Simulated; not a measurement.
# Cu2Y2CSi, a composed functional: a self-consistent calculation at fixed positions

Program: an electronic-structure code (development build), plane waves with its own PAW datasets. The cell is a crystal's, with a point defect. It was generated, and needn't be a real material.

## Input

Lengths are in Å, energies in eV and positions fractional. Keys for the starting density, mixing and convergence are left out.

```yaml
crystal:
  lattice:
    - [4.066432, -0.032037, -0.029649]
    - [-2.06096, 3.456914, 0.056221]
    - [-0.053249, 0.085851, 7.461286]
  atoms:
    - { symbol: Cu, position: [0.314403, 0.717017, 0.231141], spin: 1.0 }
    - { symbol: Cu, position: [0.669365, 0.374539, 0.755831], spin: 1.0 }
    - { symbol: "Y", position: [0.072197, 0.005703, 0.990865] }
    - { symbol: "Y", position: [0.940845, 0.955436, 0.518863] }
    - { symbol: C, position: [0.460159, 0.771998, 0.751214] }
    - { symbol: Si, position: [0.655969, 0.280734, 0.24977] }
kpoints:
  mp_grid: { grid: [3, 3, 1], shift: [0, 0, 0] }
magnetization:
  spin_polarized: true
scf:
  occupations: { method: methfessel_paxton, width: 0.0149 }
hamiltonian:
  pseudopotentials: { kind: paw }
  xc:
    exchange: pbe
    correlation: pbe
    exx: [{ coeff: 0.289, omega: 0.917 }, { coeff: 0.135 }]
total_charge: -1
basis:
  ecutwfc: 420
```

## Result

The hybrid ran on the mesh above. Its free energy and density were then corrected to a 5×5×3 mesh, by adding the change that a PBE run showed between the two meshes.

- Free energy: -21825.7860 eV per cell, -3637.6310 eV per atom (its zero depends on the PAW datasets)
- Valence electrons: 69
- k-points at the start of the run: 5
- Spin: collinear
- Total spin moment of the cell: about 0.1 μB

Electrons near each atom are the smooth valence density's integral over a sphere (radii in Å: Cu 1.40, Y 1.40, C 1.06, Si 1.40). The spheres may overlap, only waves up to 11 Å⁻¹ are summed, and the values aren't ionic charges. The spin moments are the program's own, from other spheres that don't overlap.

| Atom | Electrons | Spin moment, μB |
|---|---|---|
| Cu 1 | 19.22 | 0.01 |
| Cu 2 | 18.83 | 0.02 |
| Y 3 | 9.05 | 0.06 |
| Y 4 | 9.03 | 0.02 |
| C 5 | 3.51 | 0.01 |
| Si 6 | 4.06 | 0.00 |

Long-wave Fourier components of the smooth valence density, as its integral over the cell times exp(-iG·r), in electrons:

| h k l | d, Å | Re | Im |
|---|---|---|---|
| 0 0 1 | 7.459 | 2.90 | 2.14 |
| 0 0 2 | 3.730 | -23.2 | -3.35 |
| 1 -1 0 | 3.525 | -7.55 | -6.55 |
| 1 0 0 | 3.476 | -6.05 | -0.47 |
| 0 1 0 | 3.440 | -2.05 | 6.87 |
| 1 -1 -1 | 3.217 | -21.8 | -11.3 |
| 1 -1 1 | 3.157 | 17.6 | 6.64 |
| 0 1 1 | 3.152 | 20.6 | -6.36 |
| 1 0 -1 | 3.151 | 24.0 | -3.36 |
| 1 0 1 | 3.151 | -26.2 | -7.86 |
| 0 1 -1 | 3.096 | -21.5 | 5.64 |
| 1 -1 -2 | 2.593 | 20.8 | 1.01 |
| 0 1 2 | 2.558 | 24.2 | -4.13 |
| 1 0 -2 | 2.543 | 24.5 | -0.43 |

This state isn't known to be the ground state.
